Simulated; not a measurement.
# Pd3Sb2, r2SCAN +U: a self-consistent calculation at fixed positions

Program: an electronic-structure code (development build), plane waves with its own PAW datasets. The cell is a known structure type with other elements put in, at an estimated volume. It was generated, and needn't be a real material.

## Input

Lengths are in Å, energies in eV and positions fractional. Keys for the starting density, mixing and convergence are left out.

```yaml
crystal:
  lattice:
    - [4.55533, 0.0, 0.0]
    - [-2.277665, 3.945033, 0.0]
    - [0.0, 0.0, 7.201836]
  atoms:
    - { symbol: Pd, position: [0.3333, 0.6667, 0.63] }
    - { symbol: Pd, position: [0.6667, 0.3333, 0.37] }
    - { symbol: Sb, position: [0.3333, 0.6667, 0.235] }
    - { symbol: Sb, position: [0.6667, 0.3333, 0.765] }
    - { symbol: Pd, position: [0.0, 0.0, 0.0] }
kpoints:
  mp_grid: { grid: [5, 5, 3], shift: [0.0, 0.0, 0.5] }
magnetization:
  spin_polarized: false
scf:
  occupations: { method: gaussian, width: 0.1252 }
  lower_state_search: "off"
hamiltonian:
  pseudopotentials: { kind: paw }
  xc: r2scan
  hubbard:
    projectors: all-electron-ortho-atomic
    sites: [{ species: Pd, l: d, u_eff: 1.61 }]
basis:
  ecutwfc: 500
```

## Result

- Free energy: -33953.9255 eV per cell, -6790.7851 eV per atom (its zero depends on the PAW datasets)
- Energy extrapolated to zero smearing: -33953.9113 eV per cell
- Valence electrons: 84
- k-points at the start of the run: 24
- Spin: not polarised

Electrons near each atom are the smooth valence density's integral over a sphere (radii in Å: Pd 1.40, Sb 1.40). The spheres may overlap, only waves up to 11 Å⁻¹ are summed, and the values aren't ionic charges.

| Atom | Electrons |
|---|---|
| Pd 1 | 17.16 |
| Pd 2 | 17.16 |
| Sb 3 | 12.90 |
| Sb 4 | 12.90 |
| Pd 5 | 17.01 |

Eigenvalues of the Hubbard occupation matrices (for one spin):

- Pd 1 4d: 0.92 0.92 0.92 0.97 0.97
- Pd 2 4d: 0.92 0.92 0.92 0.97 0.97
- Pd 5 4d: 0.89 0.89 0.98 0.98 0.98

Long-wave Fourier components of the smooth valence density, as its integral over the cell times exp(-iG·r), in electrons:

| h k l | d, Å | Re | Im |
|---|---|---|---|
| 0 0 1 | 7.202 | -3.62 | 0.00 |
| 0 1 0 | 3.945 | -10.6 | 0.00 |
| 1 0 0 | 3.945 | -10.6 | 0.00 |
| 1 -1 0 | 3.945 | -10.6 | 0.00 |
| 0 0 2 | 3.601 | -8.20 | 0.00 |
| 0 1 1 | 3.460 | 21.4 | 0.00 |
| 0 1 -1 | 3.460 | 20.2 | 0.00 |
| 1 0 1 | 3.460 | 20.2 | 0.00 |
| 1 0 -1 | 3.460 | 21.4 | 0.00 |
| 1 -1 1 | 3.460 | 21.4 | 0.00 |
| 1 -1 -1 | 3.460 | 20.2 | 0.00 |
| 0 1 2 | 2.660 | 39.7 | 0.00 |
| 0 1 -2 | 2.660 | -1.75 | 0.00 |
| 1 0 2 | 2.660 | -1.75 | 0.00 |

This state isn't known to be the ground state.
